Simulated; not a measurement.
# Ir2Tm2, PBE: a self-consistent calculation at fixed positions

Program: an electronic-structure code (development build), plane waves with its own PAW datasets. The cell is a known structure type with other elements put in, at an estimated volume. It was generated, and needn't be a real material.

## Input

Lengths are in Å, energies in eV and positions fractional. Keys for the starting density, mixing and convergence are left out.

```yaml
crystal:
  lattice:
    - [6.66604259, 0.0, 0.0]
    - [0.0, 3.33302129, 0.0]
    - [0.0, 0.0, 3.33302129]
  atoms:
    - { symbol: Ir, position: [0.0, 0.0, 0.0], spin: 1.0 }
    - { symbol: Ir, position: [0.5, 0.0, 0.0], spin: 1.0 }
    - { symbol: Tm, position: [0.25, 0.5, 0.5], spin: 2.0 }
    - { symbol: Tm, position: [0.75, 0.5, 0.5], spin: 2.0 }
kpoints:
  mp_grid: { grid: [3, 5, 5], shift: [0.5, 0.0, 0.0] }
magnetization:
  spin_polarized: true
scf:
  occupations: { method: fermi_dirac }
hamiltonian:
  pseudopotentials: { kind: paw }
  xc: pbe
basis:
  ecutwfc: 420
```

## Result

- Free energy: -49696.1135 eV per cell, -12424.0284 eV per atom (its zero depends on the PAW datasets)
- Energy extrapolated to zero smearing: -49695.8983 eV per cell
- Valence electrons: 80
- k-points at the start of the run: 38 (the crystal's symmetry wasn't imposed)
- Spin: collinear
- Total spin moment of the cell: about 3.7 μB

Electrons near each atom are the smooth valence density's integral over a sphere (radii in Å: Ir 1.40, Tm 1.40). The spheres may overlap, only waves up to 11 Å⁻¹ are summed, and the values aren't ionic charges. The spin moments are the program's own, from other spheres that don't overlap.

| Atom | Electrons | Spin moment, μB |
|---|---|---|
| Ir 1 | 15.99 | 0.19 |
| Ir 2 | 15.99 | 0.19 |
| Tm 3 | 21.11 | 1.66 |
| Tm 4 | 21.11 | 1.66 |

Long-wave Fourier components of the smooth valence density, as its integral over the cell times exp(-iG·r), in electrons:

| h k l | d, Å | Re | Im |
|---|---|---|---|
| 2 0 0 | 3.333 | -11.3 | 0.00 |
| 0 0 1 | 3.333 | -11.3 | 0.00 |
| 0 1 0 | 3.333 | -11.3 | 0.00 |
| 2 0 1 | 2.357 | 41.4 | 0.00 |
| 2 0 -1 | 2.357 | 41.4 | 0.00 |
| 2 1 0 | 2.357 | 41.4 | 0.00 |
| 2 -1 0 | 2.357 | 41.4 | 0.00 |
| 0 1 1 | 2.357 | 41.4 | 0.00 |
| 0 1 -1 | 2.357 | 41.4 | 0.00 |
| 2 1 1 | 1.924 | -11.7 | 0.00 |
| 2 1 -1 | 1.924 | -11.7 | 0.00 |
| 2 -1 1 | 1.924 | -11.7 | 0.00 |
| 2 -1 -1 | 1.924 | -11.7 | 0.00 |
| 4 0 0 | 1.667 | 26.3 | 0.00 |

This state isn't known to be the ground state. An open f shell has many self-consistent states, and a run often ends in a higher one.
